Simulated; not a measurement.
# SeLa, revPBE: a self-consistent calculation at fixed positions

Program: an electronic-structure code (development build), plane waves with its own PAW datasets. The cell is a known structure type with other elements put in, at an estimated volume. It was generated, and needn't be a real material.

## Input

Lengths are in Å, energies in eV and positions fractional. Keys for the starting density, mixing and convergence are left out.

```yaml
crystal:
  lattice:
    - [0.0, 2.958066, 2.958066]
    - [2.958066, 0.0, 2.958066]
    - [2.958066, 2.958066, 0.0]
  atoms:
    - { symbol: Se, position: [0.5, 0.5, 0.5] }
    - { symbol: La, position: [0.0, 0.0, 0.0] }
kpoints:
  mp_grid: { grid: [5, 5, 5], shift: [0.0, 0.0, 0.0] }
magnetization:
  spin_polarized: false
scf:
  occupations: { method: fermi_dirac, width: 0.019 }
  lower_state_search: "off"
hamiltonian:
  pseudopotentials: { kind: paw }
  xc: revpbe
basis:
  ecutwfc: 420
```

## Result

- Free energy: -11734.1216 eV per cell, -5867.0608 eV per atom (its zero depends on the PAW datasets)
- Energy extrapolated to zero smearing: -11734.1192 eV per cell
- Valence electrons: 27
- k-points at the start of the run: 10
- Spin: not polarised

Electrons near each atom are the smooth valence density's integral over a sphere (radii in Å: Se 1.40, La 1.40). The spheres may overlap, only waves up to 11 Å⁻¹ are summed, and the values aren't ionic charges.

| Atom | Electrons |
|---|---|
| Se 1 | 15.31 |
| La 2 | 8.27 |

Long-wave Fourier components of the smooth valence density, as its integral over the cell times exp(-iG·r), in electrons:

| h k l | d, Å | Re | Im |
|---|---|---|---|
| 0 0 1 | 3.416 | -6.91 | 0.00 |
| 0 1 0 | 3.416 | -6.91 | 0.00 |
| 1 0 0 | 3.416 | -6.91 | 0.00 |
| 1 1 1 | 3.416 | -6.91 | 0.00 |
| 0 1 1 | 2.958 | 14.7 | 0.00 |
| 1 0 1 | 2.958 | 14.7 | 0.00 |
| 1 1 0 | 2.958 | 14.7 | 0.00 |
| 0 1 -1 | 2.092 | 9.80 | 0.00 |
| 1 0 -1 | 2.092 | 9.80 | 0.00 |
| 1 1 2 | 2.092 | 9.80 | 0.00 |
| 1 2 1 | 2.092 | 9.80 | 0.00 |
| 1 -1 0 | 2.092 | 9.80 | 0.00 |
| 2 1 1 | 2.092 | 9.80 | 0.00 |
| 0 1 2 | 1.784 | -6.01 | 0.00 |

This state isn't known to be the ground state.
